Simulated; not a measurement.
# Ga12Y2, PBE: a self-consistent calculation at fixed positions

Program: an electronic-structure code (development build), plane waves with its own PAW datasets. The cell is strained, with displaced atoms. It was generated, and needn't be a real material.

## Input

Lengths are in Å, energies in eV and positions fractional. Keys for the starting density, mixing and convergence are left out.

```yaml
crystal:
  lattice:
    - [5.715641, -0.093484, -0.029343]
    - [-0.093484, 6.064767, -0.011245]
    - [-0.037248, -0.014274, 7.529312]
  atoms:
    - { symbol: Ga, position: [0.989258, 0.972384, 0.168885] }
    - { symbol: Ga, position: [0.989145, 0.007374, 0.836817] }
    - { symbol: Ga, position: [0.497882, 0.500108, 0.842753] }
    - { symbol: Ga, position: [0.502113, 0.49277, 0.163146] }
    - { symbol: Ga, position: [0.688093, 0.190685, 0.34433] }
    - { symbol: Ga, position: [0.809002, 0.659101, 0.348236] }
    - { symbol: Ga, position: [0.299059, 0.809154, 0.350608] }
    - { symbol: Ga, position: [0.168315, 0.308435, 0.360017] }
    - { symbol: Ga, position: [0.690833, 0.805698, 0.637572] }
    - { symbol: Ga, position: [0.8258, 0.340782, 0.638385] }
    - { symbol: Ga, position: [0.308671, 0.178792, 0.653069] }
    - { symbol: Ga, position: [0.183746, 0.67342, 0.645802] }
    - { symbol: "Y", position: [0.002431, 0.503425, 0.999822] }
    - { symbol: "Y", position: [0.50658, 0.993219, 0.983295] }
kpoints:
  mp_grid: { grid: [3, 3, 3], shift: [0.5, 0.5, 0.0] }
magnetization:
  spin_polarized: false
scf:
  occupations: { method: fermi_dirac }
hamiltonian:
  pseudopotentials: { kind: paw }
  xc: pbe
basis:
  ecutwfc: 420
```

## Result

- Free energy: -53097.4279 eV per cell, -3792.6734 eV per atom (its zero depends on the PAW datasets)
- Energy extrapolated to zero smearing: -53097.3725 eV per cell
- Valence electrons: 178
- k-points at the start of the run: 14
- Spin: not polarised

Electrons near each atom are the smooth valence density's integral over a sphere (radii in Å: Ga 1.40, Y 1.40). The spheres may overlap, only waves up to 11 Å⁻¹ are summed, and the values aren't ionic charges.

| Atom | Electrons |
|---|---|
| Ga 1 | 12.31 |
| Ga 2 | 12.27 |
| Ga 3 | 12.30 |
| Ga 4 | 12.34 |
| Ga 5 | 12.12 |
| Ga 6 | 12.19 |
| Ga 7 | 12.10 |
| Ga 8 | 12.08 |
| Ga 9 | 12.08 |
| Ga 10 | 12.07 |
| Ga 11 | 12.14 |
| Ga 12 | 12.11 |
| Y 13 | 8.91 |
| Y 14 | 8.89 |

Long-wave Fourier components of the smooth valence density, as its integral over the cell times exp(-iG·r), in electrons:

| h k l | d, Å | Re | Im |
|---|---|---|---|
| 0 0 1 | 7.529 | -14.5 | -0.45 |
| 0 1 0 | 6.062 | -4.84 | 1.42 |
| 1 0 0 | 5.713 | 3.52 | 1.87 |
| 0 1 -1 | 4.731 | 1.63 | 0.26 |
| 0 1 1 | 4.713 | 2.94 | 1.28 |
| 1 0 -1 | 4.574 | -5.48 | 1.61 |
| 1 0 1 | 4.529 | -0.87 | -0.27 |
| 1 -1 0 | 4.225 | 13.8 | -2.10 |
| 1 1 0 | 4.093 | 13.5 | -1.42 |
| 0 0 2 | 3.764 | -27.3 | 1.37 |
| 1 -1 -1 | 3.692 | 18.5 | -0.71 |
| 1 -1 1 | 3.677 | 13.0 | 2.05 |
| 1 1 -1 | 3.611 | 15.2 | 9.56 |
| 1 1 1 | 3.581 | 17.6 | 0.62 |

This state isn't known to be the ground state.
